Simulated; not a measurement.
# Hg2Pd4S8, a composed functional: a self-consistent calculation at fixed positions

Program: an electronic-structure code (development build), plane waves with its own PAW datasets. The cell is a known structure type with other elements put in, at an estimated volume. It was generated, and needn't be a real material.

## Input

Lengths are in Å, energies in eV and positions fractional. Keys for the starting density, mixing and convergence are left out.

```yaml
crystal:
  lattice:
    - [0.0, 5.302015, 5.302015]
    - [5.302015, 0.0, 5.302015]
    - [5.302015, 5.302015, 0.0]
  atoms:
    - { symbol: Hg, position: [0.125, 0.125, 0.125] }
    - { symbol: Hg, position: [0.875, 0.875, 0.875] }
    - { symbol: Pd, position: [0.5, 0.5, 0.5] }
    - { symbol: Pd, position: [0.0, 0.5, 0.5] }
    - { symbol: Pd, position: [0.5, 0.5, 0.0] }
    - { symbol: Pd, position: [0.5, 0.0, 0.5] }
    - { symbol: S, position: [0.2591, 0.2591, 0.2591] }
    - { symbol: S, position: [0.2773, 0.7409, 0.7409] }
    - { symbol: S, position: [0.2591, 0.2591, 0.7227] }
    - { symbol: S, position: [0.7409, 0.2773, 0.7409] }
    - { symbol: S, position: [0.7227, 0.2591, 0.2591] }
    - { symbol: S, position: [0.7409, 0.7409, 0.7409] }
    - { symbol: S, position: [0.2591, 0.7227, 0.2591] }
    - { symbol: S, position: [0.7409, 0.7409, 0.2773] }
kpoints:
  mp_grid: { grid: [3, 3, 3], shift: [0.0, 0.0, 0.0] }
magnetization:
  spin_polarized: false
scf:
  occupations: { method: fermi_dirac, width: 0.0136 }
  lower_state_search: "off"
hamiltonian:
  pseudopotentials: { kind: paw }
  xc: { exchange: rpbe, correlation: lyp }
total_charge: -1
basis:
  ecutwfc: 420
```

## Result

- Free energy: -62781.7181 eV per cell, -4484.4084 eV per atom (its zero depends on the PAW datasets)
- Energy extrapolated to zero smearing: -62781.7169 eV per cell
- Valence electrons: 161
- k-points at the start of the run: 4
- Spin: not polarised

Electrons near each atom are the smooth valence density's integral over a sphere (radii in Å: Hg 1.40, Pd 1.40, S 1.32). The spheres may overlap, only waves up to 11 Å⁻¹ are summed, and the values aren't ionic charges.

| Atom | Electrons |
|---|---|
| Hg 1 | 18.77 |
| Hg 2 | 18.77 |
| Pd 3 | 17.18 |
| Pd 4 | 17.18 |
| Pd 5 | 17.18 |
| Pd 6 | 17.18 |
| S 7 | 5.31 |
| S 8 | 5.31 |
| S 9 | 5.31 |
| S 10 | 5.31 |
| S 11 | 5.31 |
| S 12 | 5.31 |
| S 13 | 5.31 |
| S 14 | 5.31 |

Long-wave Fourier components of the smooth valence density, as its integral over the cell times exp(-iG·r), in electrons:

| h k l | d, Å | Re | Im |
|---|---|---|---|
| 0 0 1 | 6.122 | -10.5 | 0.00 |
| 0 1 0 | 6.122 | -10.5 | 0.00 |
| 1 0 0 | 6.122 | -10.5 | 0.00 |
| 1 1 1 | 6.122 | 10.5 | 0.00 |
| 0 1 -1 | 3.749 | 29.3 | 0.00 |
| 1 0 -1 | 3.749 | 29.3 | 0.00 |
| 1 1 2 | 3.749 | -29.3 | 0.00 |
| 1 2 1 | 3.749 | -29.3 | 0.00 |
| 1 -1 0 | 3.749 | 29.3 | 0.00 |
| 2 1 1 | 3.749 | -29.3 | 0.00 |
| 1 1 -1 | 3.197 | 42.2 | 0.00 |
| 1 2 0 | 3.197 | -42.2 | 0.00 |
| 2 1 0 | 3.197 | -42.2 | 0.00 |
| 2 2 1 | 3.197 | -42.2 | 0.00 |

This state isn't known to be the ground state.
